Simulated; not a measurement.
# Ni2As2Mg2, PBE: a self-consistent calculation at fixed positions

Program: an electronic-structure code (development build), plane waves with its own PAW datasets. The cell is a known structure type with other elements put in, then strained and with its atoms displaced. It was generated, and needn't be a real material.

## Input

Lengths are in Å, energies in eV and positions fractional. Keys for the starting density, mixing and convergence are left out.

```yaml
crystal:
  lattice:
    - [3.817745, 0.067941, 0.058954]
    - [0.067941, 3.837081, 0.07224]
    - [0.092845, 0.113767, 6.093733]
  atoms:
    - { symbol: Ni, position: [0.978432, 0.957949, 0.002537] }
    - { symbol: Ni, position: [0.469872, 0.462009, 0.993741] }
    - { symbol: As, position: [0.440745, 0.022968, 0.645065] }
    - { symbol: As, position: [0.016109, 0.437051, 0.383396] }
    - { symbol: Mg, position: [0.532118, 0.031403, 0.250266] }
    - { symbol: Mg, position: [0.025046, 0.460396, 0.751205] }
kpoints:
  mp_grid: { grid: [5, 5, 3], shift: [0.0, 0.5, 0.0] }
magnetization:
  spin_polarized: false
scf:
  occupations: { method: fermi_dirac }
  lower_state_search: "off"
hamiltonian:
  pseudopotentials: { kind: paw }
  xc: pbe
basis:
  ecutwfc: 420
```

## Result

- Free energy: -25237.3427 eV per cell, -4206.2238 eV per atom (its zero depends on the PAW datasets)
- Energy extrapolated to zero smearing: -25237.2904 eV per cell
- Valence electrons: 86
- k-points at the start of the run: 38
- Spin: not polarised

Electrons near each atom are the smooth valence density's integral over a sphere (radii in Å: Ni 1.38, As 1.40, Mg 1.40). The spheres may overlap, only waves up to 11 Å⁻¹ are summed, and the values aren't ionic charges.

| Atom | Electrons |
|---|---|
| Ni 1 | 17.64 |
| Ni 2 | 17.67 |
| As 3 | 14.13 |
| As 4 | 14.13 |
| Mg 5 | 9.59 |
| Mg 6 | 9.78 |

Long-wave Fourier components of the smooth valence density, as its integral over the cell times exp(-iG·r), in electrons:

| h k l | d, Å | Re | Im |
|---|---|---|---|
| 0 0 1 | 6.088 | 15.3 | 2.02 |
| 0 1 0 | 3.833 | 0.74 | -9.27 |
| 1 0 0 | 3.815 | 0.95 | -5.79 |
| 0 1 1 | 3.299 | -0.28 | 3.98 |
| 1 0 1 | 3.277 | 3.54 | 1.32 |
| 0 1 -1 | 3.192 | 1.67 | 4.64 |
| 1 0 -1 | 3.190 | -6.66 | 3.38 |
| 0 0 2 | 3.044 | 11.7 | 1.03 |
| 1 1 0 | 2.752 | -7.50 | 7.69 |
| 1 -1 0 | 2.658 | -3.53 | 0.27 |
| 1 1 1 | 2.554 | 37.4 | 11.8 |
| 1 1 -1 | 2.464 | 30.8 | 14.3 |
| 1 -1 -1 | 2.441 | 30.7 | -2.56 |
| 1 -1 1 | 2.432 | 37.8 | -2.60 |

This state isn't known to be the ground state.
